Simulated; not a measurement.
# VMoO2, r2SCAN +U: a self-consistent calculation at fixed positions

Program: an electronic-structure code (development build), plane waves with its own PAW datasets. The cell is a known structure type with other elements put in, at an estimated volume. It was generated, and needn't be a real material.

## Input

Lengths are in Å, energies in eV and positions fractional. Keys for the starting density, mixing and convergence are left out.

```yaml
crystal:
  lattice:
    - [1.42736509, 2.47226894, 0.0]
    - [-1.42736509, 2.47226894, 0.0]
    - [0.0, -1.648176, 5.19952718]
  atoms:
    - { symbol: V, position: [0.5, 0.5, 0.5], spin: -2.14 }
    - { symbol: Mo, position: [0.0, 0.0, 0.0], spin: 1.49 }
    - { symbol: O, position: [0.235, 0.235, 0.705], spin: 0.6 }
    - { symbol: O, position: [0.765, 0.765, 0.295], spin: 0.6 }
kpoints:
  mp_grid: { grid: [7, 7, 4], shift: [0.0, 0.0, 0.5] }
magnetization:
  spin_polarized: true
scf:
  occupations: { method: fermi_dirac, width: 0.041 }
hamiltonian:
  pseudopotentials: { kind: paw }
  xc: r2scan
  hubbard:
    projectors: all-electron-ortho-atomic
    sites: [{ species: V, l: d, u_eff: 3.87 }]
basis:
  ecutwfc: 500
```

## Result

- Free energy: -9019.7644 eV per cell, -2254.9411 eV per atom (its zero depends on the PAW datasets)
- Valence electrons: 39
- Spin: collinear
- Total spin moment of the cell: about -2.8 μB

Electrons near each atom are the smooth valence density's integral over a sphere (radii in Å: V 1.40, Mo 1.40, O 0.95). The spheres may overlap, only waves up to 11 Å⁻¹ are summed, and the values aren't ionic charges. The spin moments are the program's own, from other spheres that don't overlap.

| Atom | Electrons | Spin moment, μB |
|---|---|---|
| V 1 | 13.57 | -2.12 |
| Mo 2 | 12.83 | 0.10 |
| O 3 | 5.93 | -0.07 |
| O 4 | 5.93 | -0.07 |

Eigenvalues of the Hubbard occupation matrices (spin up; spin down):

- V 1 3d: 0.06 0.06 0.06 0.14 0.14; 0.16 0.16 0.98 0.98 0.98

Long-wave Fourier components of the smooth valence density, as its integral over the cell times exp(-iG·r), in electrons:

| h k l | d, Å | Re | Im |
|---|---|---|---|
| 0 0 1 | 5.199 | -2.79 | 0.00 |
| 0 0 2 | 2.600 | 7.59 | 0.00 |
| 1 0 0 | 2.442 | -0.56 | 0.00 |
| 0 1 0 | 2.442 | -0.56 | 0.00 |
| 1 1 -1 | 2.442 | -0.56 | 0.00 |
| 1 0 -1 | 2.357 | 5.40 | 0.00 |
| 0 1 -1 | 2.357 | 5.40 | 0.00 |
| 1 1 0 | 2.357 | 5.40 | 0.00 |
| 1 0 1 | 2.088 | 16.8 | 0.00 |
| 1 1 -2 | 2.088 | 16.8 | 0.00 |
| 0 1 1 | 2.088 | 16.8 | 0.00 |
| 1 0 -2 | 1.938 | 1.21 | 0.00 |
| 0 1 -2 | 1.938 | 1.21 | 0.00 |
| 1 1 1 | 1.938 | 1.21 | 0.00 |

This state isn't known to be the ground state.
